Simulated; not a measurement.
# YSi2Rh2, r2SCAN: a self-consistent calculation at fixed positions

Program: an electronic-structure code (development build), plane waves with its own PAW datasets. The cell matches entry 1537998 of the Crystallography Open Database, at 1.018 times its volume per atom.

## Input

Lengths are in Å, energies in eV and positions fractional. Keys for the starting density, mixing and convergence are left out.

```yaml
crystal:
  lattice:
    - [-2.02726497, 2.02726497, 4.98895274]
    - [2.02726497, -2.02726497, 4.98895274]
    - [2.02726497, 2.02726497, -4.98895274]
  atoms:
    - { symbol: "Y", position: [0.0, 0.0, 0.0] }
    - { symbol: Si, position: [0.375, 0.375, 0.0] }
    - { symbol: Si, position: [0.625, 0.625, 0.0] }
    - { symbol: Rh, position: [0.75, 0.25, 0.5] }
    - { symbol: Rh, position: [0.25, 0.75, 0.5] }
kpoints:
  mp_grid: { grid: [5, 5, 6], shift: [0.0, 0.0, 0.0] }
magnetization:
  spin_polarized: false
scf:
  occupations: { method: fermi_dirac }
  lower_state_search: "off"
hamiltonian:
  pseudopotentials: { kind: paw }
  xc: r2scan
basis:
  ecutwfc: 500
```

## Result

- Free energy: -17974.4180 eV per cell, -3594.8836 eV per atom (its zero depends on the PAW datasets)
- Energy extrapolated to zero smearing: -17974.3815 eV per cell
- Valence electrons: 53
- k-points at the start of the run: 48
- Spin: not polarised

Electrons near each atom are the smooth valence density's integral over a sphere (radii in Å: Y 1.40, Si 1.40, Rh 1.40). The spheres may overlap, only waves up to 11 Å⁻¹ are summed, and the values aren't ionic charges.

| Atom | Electrons |
|---|---|
| Y 1 | 8.82 |
| Si 2 | 3.91 |
| Si 3 | 3.91 |
| Rh 4 | 16.64 |
| Rh 5 | 16.64 |

Long-wave Fourier components of the smooth valence density, as its integral over the cell times exp(-iG·r), in electrons:

| h k l | d, Å | Re | Im |
|---|---|---|---|
| 1 1 -1 | 4.989 | -20.5 | 0.00 |
| 0 1 0 | 3.756 | 4.01 | 0.00 |
| 0 1 -1 | 3.756 | 4.01 | 0.00 |
| 1 0 0 | 3.756 | 4.01 | 0.00 |
| 1 0 -1 | 3.756 | 4.01 | 0.00 |
| 0 0 1 | 2.867 | -13.9 | 0.00 |
| 1 -1 0 | 2.867 | -13.9 | 0.00 |
| 1 2 -2 | 2.571 | 5.15 | 0.00 |
| 1 2 -1 | 2.571 | 5.15 | 0.00 |
| 2 1 -2 | 2.571 | 5.15 | 0.00 |
| 2 1 -1 | 2.571 | 5.15 | 0.00 |
| 2 2 -2 | 2.494 | 20.7 | 0.00 |
| 0 2 -1 | 2.486 | 21.8 | 0.00 |
| 1 1 0 | 2.486 | 21.8 | 0.00 |

This state isn't known to be the ground state.
